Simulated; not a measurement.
# Pb2Tl4Zr2S8, a composed functional: a self-consistent calculation at fixed positions

Program: an electronic-structure code (development build), plane waves with its own PAW datasets. The cell is a known structure type with other elements put in, at an estimated volume. It was generated, and needn't be a real material.

## Input

Lengths are in Å, energies in eV and positions fractional. Keys for the starting density, mixing and convergence are left out.

```yaml
crystal:
  lattice:
    - [0.0, 8.216886, 0.0]
    - [7.713879, -4.108443, 0.0]
    - [2.217112, 0.0, -6.433848]
  atoms:
    - { symbol: Pb, position: [0.6229, 0.0, 0.75] }
    - { symbol: Pb, position: [0.3771, 0.0, 0.25] }
    - { symbol: Tl, position: [0.62243, 0.49646, 0.77034] }
    - { symbol: Tl, position: [0.12597, 0.50354, 0.72966] }
    - { symbol: Tl, position: [0.37757, 0.50354, 0.22966] }
    - { symbol: Tl, position: [0.87403, 0.49646, 0.27034] }
    - { symbol: Zr, position: [0.1238, 0.0, 0.75] }
    - { symbol: Zr, position: [0.8762, 0.0, 0.25] }
    - { symbol: S, position: [0.20439, 0.19976, 0.99685] }
    - { symbol: S, position: [0.00463, 0.80024, 0.50315] }
    - { symbol: S, position: [0.79561, 0.80024, 0.00315] }
    - { symbol: S, position: [0.99537, 0.19976, 0.49685] }
    - { symbol: S, position: [0.45327, 0.21782, 0.5321] }
    - { symbol: S, position: [0.23545, 0.78218, 0.9679] }
    - { symbol: S, position: [0.54673, 0.78218, 0.4679] }
    - { symbol: S, position: [0.76455, 0.21782, 0.0321] }
kpoints:
  mp_grid: { grid: [3, 3, 3], shift: [0.0, 0.5, 0.0] }
magnetization:
  spin_polarized: false
scf:
  occupations: { method: fermi_dirac }
  lower_state_search: "off"
hamiltonian:
  pseudopotentials: { kind: paw }
  xc: { exchange: rpw86, correlation: none }
basis:
  ecutwfc: 420
```

## Result

- Free energy: -84815.4140 eV per cell, -5300.9634 eV per atom (its zero depends on the PAW datasets)
- Energy extrapolated to zero smearing: -84815.4136 eV per cell
- Valence electrons: 152
- k-points at the start of the run: 10
- Spin: not polarised

Electrons near each atom are the smooth valence density's integral over a sphere (radii in Å: Pb 1.40, Tl 1.40, Zr 1.40, S 1.32). The spheres may overlap, only waves up to 11 Å⁻¹ are summed, and the values aren't ionic charges.

| Atom | Electrons |
|---|---|
| Pb 1 | 11.88 |
| Pb 2 | 11.88 |
| Tl 3 | 11.17 |
| Tl 4 | 11.17 |
| Tl 5 | 11.17 |
| Tl 6 | 11.17 |
| Zr 7 | 9.86 |
| Zr 8 | 9.86 |
| S 9 | 5.39 |
| S 10 | 5.39 |
| S 11 | 5.39 |
| S 12 | 5.39 |
| S 13 | 5.35 |
| S 14 | 5.35 |
| S 15 | 5.35 |
| S 16 | 5.35 |

Long-wave Fourier components of the smooth valence density, as its integral over the cell times exp(-iG·r), in electrons:

| h k l | d, Å | Re | Im |
|---|---|---|---|
| 0 1 0 | 7.293 | 10.2 | 0.00 |
| 1 0 0 | 7.159 | 1.13 | 0.00 |
| 1 -1 0 | 7.159 | 1.13 | 0.00 |
| 1 0 1 | 5.218 | -0.45 | 0.00 |
| 1 -1 -1 | 5.218 | 0.45 | 0.00 |
| 1 0 -1 | 4.445 | -0.90 | 0.00 |
| 1 -1 1 | 4.445 | 0.90 | 0.00 |
| 1 1 0 | 4.184 | -1.57 | 0.00 |
| 1 -2 0 | 4.184 | -1.57 | 0.00 |
| 2 -1 0 | 4.108 | -1.59 | 0.00 |
| 1 1 1 | 4.067 | 0.87 | 0.00 |
| 1 -2 -1 | 4.067 | -0.87 | 0.00 |
| 0 2 0 | 3.647 | 40.2 | 0.00 |
| 2 0 0 | 3.579 | 1.01 | 0.00 |

This state isn't known to be the ground state.
